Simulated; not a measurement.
# MnAs, PBEsol: a self-consistent calculation at fixed positions

Program: an electronic-structure code (development build), plane waves with its own PAW datasets. The cell is a known structure type with other elements put in, then strained and with its atoms displaced. It was generated, and needn't be a real material.

## Input

Lengths are in Å, energies in eV and positions fractional. Keys for the starting density, mixing and convergence are left out.

```yaml
crystal:
  lattice:
    - [-0.008296, 2.555583, 2.569587]
    - [2.531206, -0.011972, 2.573264]
    - [2.532026, 2.56008, -0.012793]
  atoms:
    - { symbol: Mn, position: [0.509952, 0.510115, 0.486915] }
    - { symbol: As, position: [0.969044, 0.973649, 0.047494] }
kpoints:
  mp_grid: { grid: [6, 6, 6], shift: [0.0, 0.5, 0.5] }
magnetization:
  spin_polarized: false
scf:
  occupations: { method: fermi_dirac, width: 0.0147 }
  lower_state_search: "off"
hamiltonian:
  pseudopotentials: { kind: paw }
  xc: pbesol
basis:
  ecutwfc: 420
```

## Result

- Free energy: -8680.6643 eV per cell, -4340.3322 eV per atom (its zero depends on the PAW datasets)
- Energy extrapolated to zero smearing: -8680.6634 eV per cell
- Valence electrons: 30
- k-points at the start of the run: 108
- Spin: not polarised

Electrons near each atom are the smooth valence density's integral over a sphere (radii in Å: Mn 1.40, As 1.40). The spheres may overlap, only waves up to 11 Å⁻¹ are summed, and the values aren't ionic charges.

| Atom | Electrons |
|---|---|
| Mn 1 | 14.47 |
| As 2 | 14.17 |

Long-wave Fourier components of the smooth valence density, as its integral over the cell times exp(-iG·r), in electrons:

| h k l | d, Å | Re | Im |
|---|---|---|---|
| 0 0 1 | 2.962 | -0.78 | -3.84 |
| 0 1 0 | 2.960 | -0.49 | 2.34 |
| 1 0 0 | 2.955 | -0.54 | 2.61 |
| 1 1 1 | 2.942 | -0.38 | 1.08 |
| 1 1 0 | 2.578 | 17.6 | 1.95 |
| 1 0 1 | 2.564 | 18.2 | -0.73 |
| 0 1 1 | 2.536 | 18.0 | -0.99 |
| 0 1 -1 | 1.824 | 12.5 | 1.91 |
| 2 1 1 | 1.812 | 12.9 | 0.91 |
| 1 0 -1 | 1.811 | 12.3 | 2.06 |
| 1 -1 0 | 1.806 | 13.1 | 0.19 |
| 1 2 1 | 1.804 | 12.9 | 0.72 |
| 1 1 2 | 1.800 | 12.9 | -1.24 |
| 1 1 -1 | 1.555 | -1.19 | 4.38 |

This state isn't known to be the ground state.
